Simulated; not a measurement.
# Bi2Te2S, PBE0: a self-consistent calculation at fixed positions

Program: an electronic-structure code (development build), plane waves with its own PAW datasets. The cell is strained, with displaced atoms. It was generated, and needn't be a real material.

## Input

Lengths are in Å, energies in eV and positions fractional. Keys for the starting density, mixing and convergence are left out.

```yaml
crystal:
  lattice:
    - [-0.061238, -2.221418, 3.693196]
    - [0.918172, -1.97994, -3.680305]
    - [10.240619, 0.099671, -0.110873]
  atoms:
    - { symbol: Bi, position: [0.617316, 0.204089, 0.176342] }
    - { symbol: Bi, position: [0.371509, 0.764972, 0.842506] }
    - { symbol: Te, position: [0.219645, 0.456347, 0.364146] }
    - { symbol: Te, position: [0.752355, 0.585715, 0.63771] }
    - { symbol: S, position: [0.000745, 0.000633, 0.00839] }
kpoints:
  mp_grid: { grid: [3, 3, 1], shift: [0, 0, 0] }
magnetization:
  spin_polarized: false
scf:
  occupations: { method: fermi_dirac }
hamiltonian:
  pseudopotentials: { kind: paw }
  xc: pbe0
basis:
  ecutwfc: 420
```

## Result

The hybrid ran on the mesh above. Its free energy and density were then corrected to a 5×5×2 mesh, by adding the change that a PBE run showed between the two meshes.

- Free energy: -39665.1370 eV per cell, -7933.0274 eV per atom (its zero depends on the PAW datasets)
- Valence electrons: 68
- k-points at the start of the run: 5
- Spin: not polarised

Electrons near each atom are the smooth valence density's integral over a sphere (radii in Å: Bi 1.40, Te 1.40, S 1.32). The spheres may overlap, only waves up to 11 Å⁻¹ are summed, and the values aren't ionic charges.

| Atom | Electrons |
|---|---|
| Bi 1 | 12.61 |
| Bi 2 | 12.56 |
| Te 3 | 14.02 |
| Te 4 | 13.97 |
| S 5 | 5.25 |

Long-wave Fourier components of the smooth valence density, as its integral over the cell times exp(-iG·r), in electrons:

| h k l | d, Å | Re | Im |
|---|---|---|---|
| 0 0 1 | 9.945 | -0.32 | -0.98 |
| 0 0 2 | 4.973 | -10.8 | 0.89 |
| 1 0 0 | 3.711 | -7.79 | -0.31 |
| 1 -1 0 | 3.681 | -5.55 | 2.35 |
| 0 1 1 | 3.672 | -4.24 | -1.61 |
| 1 -1 -1 | 3.630 | -14.4 | -4.29 |
| 0 1 0 | 3.596 | -12.7 | 2.91 |
| 1 0 1 | 3.593 | -9.64 | -1.74 |
| 1 0 -1 | 3.372 | 0.49 | -0.10 |
| 0 0 3 | 3.315 | 3.33 | 2.25 |
| 0 1 2 | 3.311 | -2.58 | -1.54 |
| 1 -1 1 | 3.298 | -1.88 | 3.99 |
| 1 -1 -2 | 3.191 | 35.2 | 5.23 |
| 0 1 -1 | 3.151 | 35.6 | 0.32 |

This state isn't known to be the ground state.
